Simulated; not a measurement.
# LuSi2Ru2, PBE +U with spin-orbit coupling: a self-consistent calculation at fixed positions

Program: an electronic-structure code (development build), plane waves with its own PAW datasets. The cell is strained, with displaced atoms. It was generated, and needn't be a real material.

## Input

Lengths are in Å, energies in eV and positions fractional. Keys for the starting density, mixing and convergence are left out.

```yaml
crystal:
  lattice:
    - [0.003894, 4.021753, 0.020096]
    - [4.054983, 0.003894, -0.036101]
    - [2.07054, 1.989944, -4.639926]
  atoms:
    - { symbol: Lu, position: [0.015217, 0.033433, 0.955491] }
    - { symbol: Si, position: [0.378256, 0.285634, 0.276536] }
    - { symbol: Si, position: [0.580727, 0.644472, 0.806681] }
    - { symbol: Ru, position: [0.742938, 0.264729, 0.485856], spin: 2, spin_axis: [0.37945, 0.36468, -0.85031] }
    - { symbol: Ru, position: [0.192691, 0.700422, 0.527441], spin: 2, spin_axis: [0.37945, 0.36468, -0.85031] }
kpoints:
  mp_grid: { grid: [5, 5, 4], shift: [0.0, 0.5, 0.5] }
magnetization:
  noncollinear: true
  spin_orbit: true
scf:
  occupations: { method: gaussian, width: 0.0378 }
hamiltonian:
  pseudopotentials: { kind: paw_fr }
  xc: pbe
  hubbard:
    projectors: all-electron-ortho-atomic
    sites: [{ species: Ru, l: d, u_eff: 2.62 }]
basis:
  ecutwfc: 420
```

## Result

- Free energy: -27779.4684 eV per cell, -5555.8937 eV per atom (its zero depends on the PAW datasets)
- Energy extrapolated to zero smearing: -27779.4673 eV per cell
- Valence electrons: 65
- k-points at the start of the run: 100
- Spin: spinor wavefunctions, with every site's spin moment under 0.01 μB

Electrons near each atom are the smooth valence density's integral over a sphere (radii in Å: Lu 1.40, Si 1.40, Ru 1.40). The spheres may overlap, only waves up to 11 Å⁻¹ are summed, and the values aren't ionic charges.

| Atom | Electrons |
|---|---|
| Lu 1 | 23.01 |
| Si 2 | 4.55 |
| Si 3 | 4.02 |
| Ru 4 | 15.70 |
| Ru 5 | 15.71 |

Eigenvalues of the Hubbard occupation matrices (spin and orbital together):

- Ru 4 4d: 0.67 0.67 0.73 0.73 0.78 0.78 0.81 0.82 0.84 0.84
- Ru 5 4d: 0.67 0.67 0.74 0.74 0.77 0.77 0.81 0.81 0.84 0.84

Long-wave Fourier components of the smooth valence density, as its integral over the cell times exp(-iG·r), in electrons:

| h k l | d, Å | Re | Im |
|---|---|---|---|
| 0 0 1 | 4.631 | -5.06 | 6.72 |
| 0 1 1 | 3.739 | 17.4 | 1.58 |
| 1 0 0 | 3.702 | 19.8 | -1.48 |
| 0 1 0 | 3.690 | 12.7 | -4.84 |
| 1 0 1 | 3.675 | 15.9 | 3.72 |
| 1 1 1 | 2.858 | 1.06 | -5.16 |
| 1 -1 0 | 2.852 | -0.27 | 0.00 |
| 0 1 2 | 2.478 | 15.4 | 5.13 |
| 1 0 -1 | 2.461 | 10.1 | -6.45 |
| 1 -1 -1 | 2.450 | 30.7 | -0.23 |
| 1 1 2 | 2.438 | 29.8 | 7.15 |
| 1 0 2 | 2.437 | 12.3 | 6.23 |
| 0 1 -1 | 2.436 | 18.8 | -5.86 |
| 1 1 0 | 2.426 | 27.7 | -0.05 |

This state isn't known to be the ground state.
